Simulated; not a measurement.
# TlSbS2, r2SCAN: a self-consistent calculation at fixed positions

Program: an electronic-structure code (development build), plane waves with its own PAW datasets. The cell is a known structure type with other elements put in, at an estimated volume. It was generated, and needn't be a real material.

## Input

Lengths are in Å, energies in eV and positions fractional. Keys for the starting density, mixing and convergence are left out.

```yaml
crystal:
  lattice:
    - [2.022817, 3.503618, 0.0]
    - [-2.022817, 3.503618, 0.0]
    - [0.0, -2.335745, 7.18681]
  atoms:
    - { symbol: Tl, position: [0.5, 0.5, 0.5] }
    - { symbol: Sb, position: [0.0, 0.0, 0.0] }
    - { symbol: S, position: [0.2624, 0.2624, 0.7872] }
    - { symbol: S, position: [0.7376, 0.7376, 0.2128] }
kpoints:
  mp_grid: { grid: [5, 5, 3], shift: [0.0, 0.0, 0.5] }
magnetization:
  spin_polarized: false
scf:
  occupations: { method: fermi_dirac }
  lower_state_search: "off"
hamiltonian:
  pseudopotentials: { kind: paw }
  xc: r2scan
basis:
  ecutwfc: 500
```

## Result

- Free energy: -19770.7876 eV per cell, -4942.6969 eV per atom (its zero depends on the PAW datasets)
- Energy extrapolated to zero smearing: -19770.7869 eV per cell
- Valence electrons: 40
- k-points at the start of the run: 24
- Spin: not polarised

Electrons near each atom are the smooth valence density's integral over a sphere (radii in Å: Tl 1.40, Sb 1.40, S 1.32). The spheres may overlap, only waves up to 11 Å⁻¹ are summed, and the values aren't ionic charges.

| Atom | Electrons |
|---|---|
| Tl 1 | 11.19 |
| Sb 2 | 12.81 |
| S 3 | 5.25 |
| S 4 | 5.25 |

Long-wave Fourier components of the smooth valence density, as the integral over the cell of the density times exp(-iG·r), in electrons:

| h k l | d, Å | Re | Im |
|---|---|---|---|
| 0 0 1 | 7.187 | 4.33 | 0.00 |
| 0 0 2 | 3.593 | 12.0 | 0.00 |
| 0 1 0 | 3.458 | 1.29 | 0.00 |
| 1 1 -1 | 3.458 | 1.29 | 0.00 |
| 1 0 0 | 3.458 | 1.29 | 0.00 |
| 0 1 -1 | 3.332 | 11.0 | 0.00 |
| 1 1 0 | 3.332 | 11.1 | 0.00 |
| 1 0 -1 | 3.332 | 11.0 | 0.00 |
| 0 1 1 | 2.938 | 20.3 | 0.00 |
| 1 0 1 | 2.938 | 20.3 | 0.00 |
| 1 1 -2 | 2.938 | 20.3 | 0.00 |
| 0 1 -2 | 2.719 | 0.24 | 0.00 |
| 1 1 1 | 2.719 | 0.24 | 0.00 |
| 1 0 -2 | 2.719 | 0.24 | 0.00 |

This state isn't known to be the ground state.
